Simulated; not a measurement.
# Cr3Si6, r2SCAN: a self-consistent calculation at fixed positions

Program: an electronic-structure code (development build), plane waves with its own PAW datasets. The cell matches entry 1010033 of the Crystallography Open Database, at 0.993 times its volume per atom.

## Input

Lengths are in Å, energies in eV and positions fractional. Keys for the starting density, mixing and convergence are left out.

```yaml
crystal:
  lattice:
    - [4.41108648, 0.0, 0.0]
    - [-2.20554324, 3.82010863, 0.0]
    - [0.0, 0.0, 6.3353257]
  atoms:
    - { symbol: Cr, position: [0.5, 0.5, 0.8333] }
    - { symbol: Cr, position: [0.0, 0.5, 0.16663] }
    - { symbol: Cr, position: [0.5, 0.0, 0.49997] }
    - { symbol: Si, position: [0.1667, 0.8333, 0.8333] }
    - { symbol: Si, position: [0.3334, 0.1667, 0.16663] }
    - { symbol: Si, position: [0.1667, 0.3334, 0.49997] }
    - { symbol: Si, position: [0.8333, 0.1667, 0.8333] }
    - { symbol: Si, position: [0.6666, 0.8333, 0.16663] }
    - { symbol: Si, position: [0.8333, 0.6666, 0.49997] }
kpoints:
  mp_grid: { grid: [5, 5, 3], shift: [0.0, 0.0, 0.5] }
magnetization:
  spin_polarized: false
scf:
  occupations: { method: fermi_dirac }
  lower_state_search: "off"
hamiltonian:
  pseudopotentials: { kind: paw }
  xc: r2scan
basis:
  ecutwfc: 500
```

## Result

- Free energy: -13984.7147 eV per cell, -1553.8572 eV per atom (its zero depends on the PAW datasets)
- Energy extrapolated to zero smearing: -13984.7083 eV per cell
- Valence electrons: 66
- k-points at the start of the run: 10
- Spin: not polarised

Electrons near each atom are the smooth valence density's integral over a sphere (radii in Å: Cr 1.40, Si 1.40). The spheres may overlap, only waves up to 11 Å⁻¹ are summed, and the values aren't ionic charges.

| Atom | Electrons |
|---|---|
| Cr 1 | 14.02 |
| Cr 2 | 14.02 |
| Cr 3 | 14.02 |
| Si 4 | 3.93 |
| Si 5 | 3.93 |
| Si 6 | 3.93 |
| Si 7 | 3.93 |
| Si 8 | 3.93 |
| Si 9 | 3.93 |

Long-wave Fourier components of the smooth valence density, as its integral over the cell times exp(-iG·r), in electrons:

| h k l | d, Å | Re | Im |
|---|---|---|---|
| 0 1 0 | 3.820 | -8.98 | 0.00 |
| 1 0 0 | 3.820 | -8.98 | 0.00 |
| 1 -1 0 | 3.820 | -8.98 | 0.00 |
| 0 1 1 | 3.271 | -17.3 | 0.00 |
| 0 1 -1 | 3.271 | -17.3 | 0.00 |
| 1 0 1 | 3.271 | 8.67 | -15.0 |
| 1 0 -1 | 3.271 | 8.67 | 15.0 |
| 1 -1 1 | 3.271 | 8.66 | 15.0 |
| 1 -1 -1 | 3.271 | 8.66 | -15.0 |
| 0 1 2 | 2.438 | 15.2 | 0.01 |
| 0 1 -2 | 2.438 | 15.2 | -0.01 |
| 1 0 2 | 2.438 | -7.58 | -13.1 |
| 1 0 -2 | 2.438 | -7.58 | 13.1 |
| 1 -1 2 | 2.438 | -7.59 | 13.1 |

This state isn't known to be the ground state.
